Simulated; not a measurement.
# Sn2Ca6H4, r2SCAN: a self-consistent calculation at fixed positions

Program: an electronic-structure code (development build), plane waves with its own PAW datasets. The cell is strained, with displaced atoms. It was generated, and needn't be a real material.

## Input

Lengths are in Å, energies in eV and positions fractional. Keys for the starting density, mixing and convergence are left out.

```yaml
crystal:
  lattice:
    - [4.349695, 5.510814, 0.012744]
    - [4.115325, -5.328075, 0.04416]
    - [-0.033504, 0.014422, -5.162102]
  atoms:
    - { symbol: Sn, position: [0.692811, 0.311417, 0.769359] }
    - { symbol: Sn, position: [0.325072, 0.681632, 0.24476] }
    - { symbol: Ca, position: [0.103351, 0.875206, 0.736318] }
    - { symbol: Ca, position: [0.873001, 0.095374, 0.233008] }
    - { symbol: Ca, position: [0.600667, 0.821367, 0.745145] }
    - { symbol: Ca, position: [0.391663, 0.191883, 0.247762] }
    - { symbol: Ca, position: [0.813713, 0.591972, 0.246045] }
    - { symbol: Ca, position: [0.190401, 0.390758, 0.766653] }
    - { symbol: H, position: [0.156641, 0.158257, 8.9e-05] }
    - { symbol: H, position: [0.852682, 0.881645, 0.498251] }
    - { symbol: H, position: [0.882687, 0.862259, 0.98207] }
    - { symbol: H, position: [0.155061, 0.140731, 0.504613] }
kpoints:
  mp_grid: { grid: [3, 3, 4], shift: [0.5, 0.0, 0.0] }
magnetization:
  spin_polarized: false
scf:
  occupations: { method: fermi_dirac, width: 0.032 }
  lower_state_search: "off"
hamiltonian:
  pseudopotentials: { kind: paw }
  xc: r2scan
basis:
  ecutwfc: 500
```

## Result

- Free energy: -23079.0391 eV per cell, -1923.2533 eV per atom (its zero depends on the PAW datasets)
- Energy extrapolated to zero smearing: -23079.0391 eV per cell
- Valence electrons: 92
- k-points at the start of the run: 19
- Spin: not polarised

Electrons near each atom are the smooth valence density's integral over a sphere (radii in Å: Sn 1.40, Ca 1.40, H 0.66). The spheres may overlap, only waves up to 11 Å⁻¹ are summed, and the values aren't ionic charges.

| Atom | Electrons |
|---|---|
| Sn 1 | 12.39 |
| Sn 2 | 12.37 |
| Ca 3 | 8.55 |
| Ca 4 | 8.57 |
| Ca 5 | 8.48 |
| Ca 6 | 8.51 |
| Ca 7 | 8.46 |
| Ca 8 | 8.54 |
| H 9 | 0.74 |
| H 10 | 0.74 |
| H 11 | 0.74 |
| H 12 | 0.73 |

Long-wave Fourier components of the smooth valence density, as its integral over the cell times exp(-iG·r), in electrons:

| h k l | d, Å | Re | Im |
|---|---|---|---|
| 1 0 0 | 6.811 | -1.98 | 0.91 |
| 0 1 0 | 6.531 | -1.26 | -0.22 |
| 1 -1 0 | 5.416 | -1.83 | 1.19 |
| 0 0 1 | 5.162 | 2.83 | 0.04 |
| 1 1 0 | 4.229 | 9.91 | 1.47 |
| 1 0 -1 | 4.128 | 5.47 | -0.57 |
| 1 0 1 | 4.100 | -5.45 | 2.45 |
| 0 1 -1 | 4.077 | -6.91 | -3.03 |
| 0 1 1 | 4.022 | 4.09 | -1.63 |
| 1 -1 1 | 3.748 | 0.98 | -0.46 |
| 1 -1 -1 | 3.725 | -2.55 | 1.87 |
| 2 0 0 | 3.405 | -17.3 | 2.07 |
| 2 -1 0 | 3.374 | 14.9 | -4.71 |
| 1 1 -1 | 3.293 | 1.12 | 0.73 |

This state isn't known to be the ground state.
